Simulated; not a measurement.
# Ca2Mo2O8, a composed functional: a self-consistent calculation at fixed positions

Program: an electronic-structure code (development build), plane waves with its own PAW datasets. The cell is strained, with displaced atoms. It was generated, and needn't be a real material.

## Input

Lengths are in Å, energies in eV and positions fractional. Keys for the starting density, mixing and convergence are left out.

```yaml
crystal:
  lattice:
    - [-2.52734311, 5.50367635, 2.56528009]
    - [2.46983311, -5.49027019, 2.56380794]
    - [2.56644107, 5.50854856, -2.53636337]
  atoms:
    - { symbol: Ca, position: [0.61922346, 0.24833797, 0.85294774] }
    - { symbol: Ca, position: [0.3844753, 0.74855603, 0.13340179] }
    - { symbol: Mo, position: [0.11604765, 0.2389907, 0.36507654] }
    - { symbol: Mo, position: [0.87330963, 0.74554938, 0.62366962] }
    - { symbol: O, position: [0.17335822, 0.10944326, 0.86522675] }
    - { symbol: O, position: [0.76075969, 0.38809071, 0.5575678] }
    - { symbol: O, position: [0.82707502, 0.88720077, 0.13390959] }
    - { symbol: O, position: [0.24035082, 0.60998173, 0.44147855] }
    - { symbol: O, position: [0.04625298, 0.32206943, 0.71676256] }
    - { symbol: O, position: [0.3943568, 0.16853734, 0.20580959] }
    - { symbol: O, position: [0.96309553, 0.66567949, 0.27272303] }
    - { symbol: O, position: [0.60804491, 0.82029557, 0.77243611] }
kpoints:
  mp_grid: { grid: [4, 5, 4], shift: [0.0, 0.5, 0.0] }
magnetization:
  spin_polarized: false
scf:
  occupations: { method: cold, width: 0.0562 }
  lower_state_search: "off"
hamiltonian:
  pseudopotentials: { kind: paw }
  xc: { exchange: slater, correlation: pbe }
basis:
  ecutwfc: 420
```

## Result

- Free energy: -17481.9219 eV per cell, -1456.8268 eV per atom (its zero depends on the PAW datasets)
- Energy extrapolated to zero smearing: -17481.9219 eV per cell
- Valence electrons: 96
- k-points at the start of the run: 42
- Spin: not polarised

Electrons near each atom are the smooth valence density's integral over a sphere (radii in Å: Ca 1.40, Mo 1.40, O 0.95). The spheres may overlap, only waves up to 11 Å⁻¹ are summed, and the values aren't ionic charges.

| Atom | Electrons |
|---|---|
| Ca 1 | 8.63 |
| Ca 2 | 8.63 |
| Mo 3 | 15.08 |
| Mo 4 | 14.96 |
| O 5 | 5.87 |
| O 6 | 5.94 |
| O 7 | 5.99 |
| O 8 | 5.91 |
| O 9 | 5.62 |
| O 10 | 5.61 |
| O 11 | 5.62 |
| O 12 | 5.65 |

Long-wave Fourier components of the smooth valence density, as its integral over the cell times exp(-iG·r), in electrons:

| h k l | d, Å | Re | Im |
|---|---|---|---|
| 1 -1 1 | 5.506 | 2.20 | 0.00 |
| 1 0 0 | 4.659 | 11.6 | 0.33 |
| 0 1 -1 | 4.640 | 10.7 | 0.17 |
| 0 0 1 | 4.593 | -7.18 | -0.01 |
| 1 -1 0 | 4.567 | 6.59 | 0.01 |
| 1 0 -1 | 3.604 | 0.34 | -0.13 |
| 0 1 0 | 3.583 | 0.22 | 0.01 |
| 0 1 -2 | 3.018 | -27.7 | 1.00 |
| 1 0 1 | 3.015 | -27.4 | -1.79 |
| 2 -1 0 | 3.013 | 26.6 | 0.14 |
| 2 -1 1 | 2.993 | -4.41 | 0.12 |
| 1 -2 1 | 2.991 | 27.4 | -0.75 |
| 1 -2 2 | 2.978 | -5.30 | -0.45 |
| 1 -1 2 | 2.977 | -8.21 | -0.46 |

This state isn't known to be the ground state.
